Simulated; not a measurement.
# O7Ca3Mn2, r2SCAN: a self-consistent calculation at fixed positions

Program: an electronic-structure code (development build), plane waves with its own PAW datasets. The cell is a slab in vacuum. It was generated, and needn't be a real material.

## Input

Lengths are in Å, energies in eV and positions fractional. Keys for the starting density, mixing and convergence are left out.

```yaml
crystal:
  lattice:
    - [9.989826, 0.0, 0.0]
    - [0.043098, 5.40088, 0.0]
    - [0.0, 0.0, 19.12723715]
  atoms:
    - { symbol: O, position: [0.003016, 0.947148, 0.45436102] }
    - { symbol: Ca, position: [0.410495, 0.977396, 0.51318873] }
    - { symbol: Ca, position: [0.625427, 0.468802, 0.49947698] }
    - { symbol: O, position: [0.883345, 0.256943, 0.52088259] }
    - { symbol: O, position: [0.864877, 0.694587, 0.53104128] }
    - { symbol: O, position: [0.194703, 0.264466, 0.4888363] }
    - { symbol: O, position: [0.199427, 0.760808, 0.49072842] }
    - { symbol: Mn, position: [0.793697, 0.965721, 0.46989322] }
    - { symbol: Mn, position: [0.251326, 0.473943, 0.55560754] }
    - { symbol: O, position: [0.637879, 0.984342, 0.5059208] }
    - { symbol: O, position: [0.434643, 0.488012, 0.51727001] }
    - { symbol: Ca, position: [0.013112, 0.437047, 0.44439246] }
kpoints:
  mp_grid: { grid: [2, 4, 1], shift: [0.5, 0.0, 0.0] }
magnetization:
  spin_polarized: false
scf:
  occupations: { method: fermi_dirac, width: 0.0138 }
  lower_state_search: "off"
hamiltonian:
  pseudopotentials: { kind: paw }
  xc: r2scan
efield:
  axis: 3
  dipole_correction: true
basis:
  ecutwfc: 500
```

## Result

- Free energy: -17244.1461 eV per cell, -1437.0122 eV per atom (its zero depends on the PAW datasets)
- Energy extrapolated to zero smearing: -17244.1395 eV per cell
- Valence electrons: 102
- k-points at the start of the run: 4
- Spin: not polarised

Electrons near each atom are the smooth valence density's integral over a sphere (radii in Å: O 0.95, Ca 1.40, Mn 1.40). The spheres may overlap, only waves up to 11 Å⁻¹ are summed, and the values aren't ionic charges.

| Atom | Electrons |
|---|---|
| O 1 | 5.37 |
| Ca 2 | 8.37 |
| Ca 3 | 8.68 |
| O 4 | 5.45 |
| O 5 | 5.40 |
| O 6 | 5.58 |
| O 7 | 5.42 |
| Mn 8 | 15.08 |
| Mn 9 | 14.71 |
| O 10 | 5.71 |
| O 11 | 5.68 |
| Ca 12 | 8.51 |

Long-wave Fourier components of the smooth valence density, as its integral over the cell times exp(-iG·r), in electrons:

| h k l | d, Å | Re | Im |
|---|---|---|---|
| 0 0 1 | 19.127 | -98.6 | 0.13 |
| 1 0 0 | 9.989 | 7.91 | -0.33 |
| 0 0 2 | 9.564 | 89.2 | -0.30 |
| 1 0 1 | 8.855 | -1.59 | -5.81 |
| 1 0 -1 | 8.855 | -12.3 | 5.42 |
| 1 0 2 | 6.908 | -5.51 | 12.0 |
| 1 0 -2 | 6.908 | 14.0 | -8.76 |
| 0 0 3 | 6.376 | -75.4 | 0.49 |
| 0 1 0 | 5.401 | -4.18 | -1.03 |
| 1 0 3 | 5.374 | 12.2 | -17.3 |
| 1 0 -3 | 5.374 | -13.0 | 10.1 |
| 0 1 1 | 5.198 | 3.78 | -5.14 |
| 0 1 -1 | 5.198 | 3.00 | 6.95 |
| 2 0 0 | 4.995 | -13.4 | 7.51 |

This state isn't known to be the ground state.
